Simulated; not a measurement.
# Ir2O6Sr2, r2SCAN +U: a self-consistent calculation at fixed positions

Program: an electronic-structure code (development build), plane waves with its own PAW datasets. The cell is a known structure type with other elements put in, at an estimated volume. It was generated, and needn't be a real material.

## Input

Lengths are in Å, energies in eV and positions fractional. Keys for the starting density, mixing and convergence are left out.

```yaml
crystal:
  lattice:
    - [3.93173123, 0.0, 0.0]
    - [0.0, 3.93173123, 0.0]
    - [0.0, 0.0, 7.86346247]
  atoms:
    - { symbol: Ir, position: [0.0, 0.0, 0.0], spin: 5.0 }
    - { symbol: Ir, position: [0.0, 0.0, 0.5], spin: 5.0 }
    - { symbol: O, position: [0.5, 0.0, 0.0] }
    - { symbol: O, position: [0.5, 0.0, 0.5] }
    - { symbol: O, position: [0.0, 0.5, 0.0] }
    - { symbol: O, position: [0.0, 0.5, 0.5] }
    - { symbol: O, position: [0.0, 0.0, 0.25] }
    - { symbol: O, position: [0.0, 0.0, 0.75] }
    - { symbol: Sr, position: [0.5, 0.5, 0.25] }
    - { symbol: Sr, position: [0.5, 0.5, 0.75] }
kpoints:
  mp_grid: { grid: [5, 5, 3], shift: [0.5, 0.5, 0.0] }
magnetization:
  spin_polarized: true
scf:
  occupations: { method: fermi_dirac, width: 0.056 }
hamiltonian:
  pseudopotentials: { kind: paw }
  xc: r2scan
  hubbard:
    projectors: all-electron-ortho-atomic
    sites: [{ species: Ir, l: d, u_eff: 1.21 }]
basis:
  ecutwfc: 500
```

## Result

- Free energy: -34418.8886 eV per cell, -3441.8889 eV per atom (its zero depends on the PAW datasets)
- Energy extrapolated to zero smearing: -34418.8608 eV per cell
- Valence electrons: 90
- k-points at the start of the run: 12
- Spin: collinear
- Total spin moment of the cell: about 1.8 μB

Electrons near each atom are the smooth valence density's integral over a sphere (radii in Å: Ir 1.40, O 0.95, Sr 1.40). The spheres may overlap, only waves up to 11 Å⁻¹ are summed, and the values aren't ionic charges. The spin moments are the program's own, from other spheres that don't overlap.

| Atom | Electrons | Spin moment, μB |
|---|---|---|
| Ir 1 | 16.69 | 0.40 |
| Ir 2 | 16.69 | 0.40 |
| O 3 | 5.80 | 0.11 |
| O 4 | 5.80 | 0.11 |
| O 5 | 5.80 | 0.11 |
| O 6 | 5.80 | 0.11 |
| O 7 | 5.81 | 0.11 |
| O 8 | 5.81 | 0.11 |
| Sr 9 | 8.03 | 0.00 |
| Sr 10 | 8.03 | 0.00 |

Long-wave Fourier components of the smooth valence density, as its integral over the cell times exp(-iG·r), in electrons:

| h k l | d, Å | Re | Im |
|---|---|---|---|
| 0 0 2 | 3.932 | 22.2 | 0.00 |
| 0 1 0 | 3.932 | 22.2 | 0.00 |
| 1 0 0 | 3.932 | 22.2 | 0.00 |
| 0 1 2 | 2.780 | 17.9 | 0.00 |
| 0 1 -2 | 2.780 | 17.9 | 0.00 |
| 1 0 2 | 2.780 | 17.9 | 0.00 |
| 1 0 -2 | 2.780 | 17.9 | 0.00 |
| 1 1 0 | 2.780 | 17.9 | 0.00 |
| 1 -1 0 | 2.780 | 17.9 | 0.00 |
| 1 1 2 | 2.270 | -13.3 | 0.00 |
| 1 1 -2 | 2.270 | -13.3 | 0.00 |
| 1 -1 2 | 2.270 | -13.3 | 0.00 |
| 1 -1 -2 | 2.270 | -13.3 | 0.00 |
| 0 0 4 | 1.966 | 33.1 | 0.00 |

This state isn't known to be the ground state.
